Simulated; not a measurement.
# Au4In6Rb, r2SCAN: a self-consistent calculation at fixed positions

Program: an electronic-structure code (development build), plane waves with its own PAW datasets. The cell is strained, with displaced atoms. It was generated, and needn't be a real material.

## Input

Lengths are in Å, energies in eV and positions fractional. Keys for the starting density, mixing and convergence are left out.

```yaml
crystal:
  lattice:
    - [8.239313, 0.033547, 0.017248]
    - [-4.090603, 6.956005, 0.082461]
    - [0.009577, 0.058398, 4.297472]
  atoms:
    - { symbol: Au, position: [0.328141, 0.646142, 0.034146] }
    - { symbol: Au, position: [0.788864, 0.205447, 0.50448] }
    - { symbol: Au, position: [0.399585, 0.200234, 0.469635] }
    - { symbol: Au, position: [0.802616, 0.59462, 0.539849] }
    - { symbol: In, position: [0.181054, 0.79978, 0.471664] }
    - { symbol: In, position: [0.595079, 0.795136, 0.48758] }
    - { symbol: In, position: [0.193471, 0.398814, 0.484006] }
    - { symbol: In, position: [0.517993, 0.445431, 0.994529] }
    - { symbol: In, position: [0.938254, 0.479026, 0.013611] }
    - { symbol: In, position: [0.551569, 0.081945, 0.031641] }
    - { symbol: Rb, position: [0.980694, 0.994817, 0.997827] }
kpoints:
  mp_grid: { grid: [3, 3, 4], shift: [0.0, 0.5, 0.0] }
magnetization:
  spin_polarized: false
scf:
  occupations: { method: fermi_dirac }
  lower_state_search: "off"
hamiltonian:
  pseudopotentials: { kind: paw }
  xc: r2scan
basis:
  ecutwfc: 500
```

## Result

- Free energy: -89605.5637 eV per cell, -8145.9603 eV per atom (its zero depends on the PAW datasets)
- Energy extrapolated to zero smearing: -89605.5052 eV per cell
- Valence electrons: 163
- k-points at the start of the run: 19
- Spin: not polarised

Electrons near each atom are the smooth valence density's integral over a sphere (radii in Å: Au 1.40, In 1.40, Rb 1.40). The spheres may overlap, only waves up to 11 Å⁻¹ are summed, and the values aren't ionic charges.

| Atom | Electrons |
|---|---|
| Au 1 | 18.06 |
| Au 2 | 17.96 |
| Au 3 | 17.97 |
| Au 4 | 17.96 |
| In 5 | 11.50 |
| In 6 | 11.48 |
| In 7 | 11.56 |
| In 8 | 11.55 |
| In 9 | 11.54 |
| In 10 | 11.53 |
| Rb 11 | 7.52 |

Long-wave Fourier components of the smooth valence density, as its integral over the cell times exp(-iG·r), in electrons:

| h k l | d, Å | Re | Im |
|---|---|---|---|
| 1 0 0 | 7.119 | -17.2 | 3.17 |
| 1 -1 0 | 7.068 | -18.5 | -4.03 |
| 0 1 0 | 6.971 | -21.9 | -5.29 |
| 0 0 1 | 4.296 | -23.5 | -7.63 |
| 2 -1 0 | 4.120 | -0.29 | -6.02 |
| 1 1 0 | 4.062 | -0.10 | 8.24 |
| 1 -2 0 | 4.034 | 2.12 | -3.01 |
| 1 0 1 | 3.707 | -15.0 | -5.78 |
| 0 1 1 | 3.702 | -8.46 | 6.73 |
| 1 -1 -1 | 3.688 | -7.41 | 8.21 |
| 1 -1 1 | 3.655 | -0.78 | 17.0 |
| 1 0 -1 | 3.651 | 2.52 | -15.7 |
| 0 1 -1 | 3.615 | -6.51 | 11.9 |
| 2 0 0 | 3.559 | -8.44 | 18.3 |

This state isn't known to be the ground state.
